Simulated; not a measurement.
# Dy5In3, PBE: a self-consistent calculation at fixed positions

Program: an electronic-structure code (development build), plane waves with its own PAW datasets. The cell is a known structure type with other elements put in, at an estimated volume. It was generated, and needn't be a real material.

## Input

Lengths are in Å, energies in eV and positions fractional. Keys for the starting density, mixing and convergence are left out.

```yaml
crystal:
  lattice:
    - [7.75088283, 0.0, 0.0]
    - [-3.87544092, 6.71246598, 0.0]
    - [0.0, 0.0, 4.22726132]
  atoms:
    - { symbol: Dy, position: [0.35, 0.0, 0.5] }
    - { symbol: Dy, position: [0.65, 0.65, 0.5] }
    - { symbol: Dy, position: [0.0, 0.35, 0.5] }
    - { symbol: Dy, position: [0.3333, 0.6667, 0.0] }
    - { symbol: Dy, position: [0.6667, 0.3333, 0.0] }
    - { symbol: In, position: [0.78, 0.0, 0.0] }
    - { symbol: In, position: [0.22, 0.22, 0.0] }
    - { symbol: In, position: [0.0, 0.78, 0.0] }
kpoints:
  mp_grid: { grid: [3, 3, 4], shift: [0.0, 0.0, 0.0] }
magnetization:
  spin_polarized: true
scf:
  occupations: { method: fermi_dirac, width: 0.1278 }
hamiltonian:
  pseudopotentials: { kind: paw }
  xc: pbe
basis:
  ecutwfc: 420
```

## Result

- Free energy: -69821.5131 eV per cell, -8727.6891 eV per atom (its zero depends on the PAW datasets)
- Energy extrapolated to zero smearing: -69820.8918 eV per cell
- Valence electrons: 139
- k-points at the start of the run: 19 (the crystal's symmetry wasn't imposed)
- Spin: collinear
- Total spin moment of the cell: about 24.3 μB

Electrons near each atom are the smooth valence density's integral over a sphere (radii in Å: Dy 1.40, In 1.40). The spheres may overlap, only waves up to 11 Å⁻¹ are summed, and the values aren't ionic charges. The spin moments are the program's own, from other spheres that don't overlap.

| Atom | Electrons | Spin moment, μB |
|---|---|---|
| Dy 1 | 17.87 | 4.70 |
| Dy 2 | 17.87 | 4.70 |
| Dy 3 | 17.87 | 4.70 |
| Dy 4 | 17.94 | 4.74 |
| Dy 5 | 17.94 | 4.74 |
| In 6 | 11.62 | -0.01 |
| In 7 | 11.62 | -0.01 |
| In 8 | 11.62 | -0.01 |

Long-wave Fourier components of the smooth valence density, as its integral over the cell times exp(-iG·r), in electrons:

| h k l | d, Å | Re | Im |
|---|---|---|---|
| 0 1 0 | 6.713 | -5.20 | 0.00 |
| 1 0 0 | 6.713 | -5.20 | 0.00 |
| 1 -1 0 | 6.713 | -5.22 | 0.00 |
| 0 0 1 | 4.227 | 13.6 | 0.00 |
| 1 1 0 | 3.875 | 2.42 | -23.1 |
| 1 -2 0 | 3.875 | 2.42 | -23.1 |
| 2 -1 0 | 3.875 | 2.42 | 23.1 |
| 0 1 1 | 3.577 | 0.37 | 0.00 |
| 0 1 -1 | 3.577 | 0.37 | 0.00 |
| 1 0 1 | 3.577 | 0.37 | 0.00 |
| 1 0 -1 | 3.577 | 0.37 | 0.00 |
| 1 -1 1 | 3.577 | 0.36 | 0.00 |
| 1 -1 -1 | 3.577 | 0.35 | 0.00 |
| 0 2 0 | 3.356 | -15.7 | 0.00 |

This state isn't known to be the ground state. An open f shell has many self-consistent states, and a run often ends in a higher one.
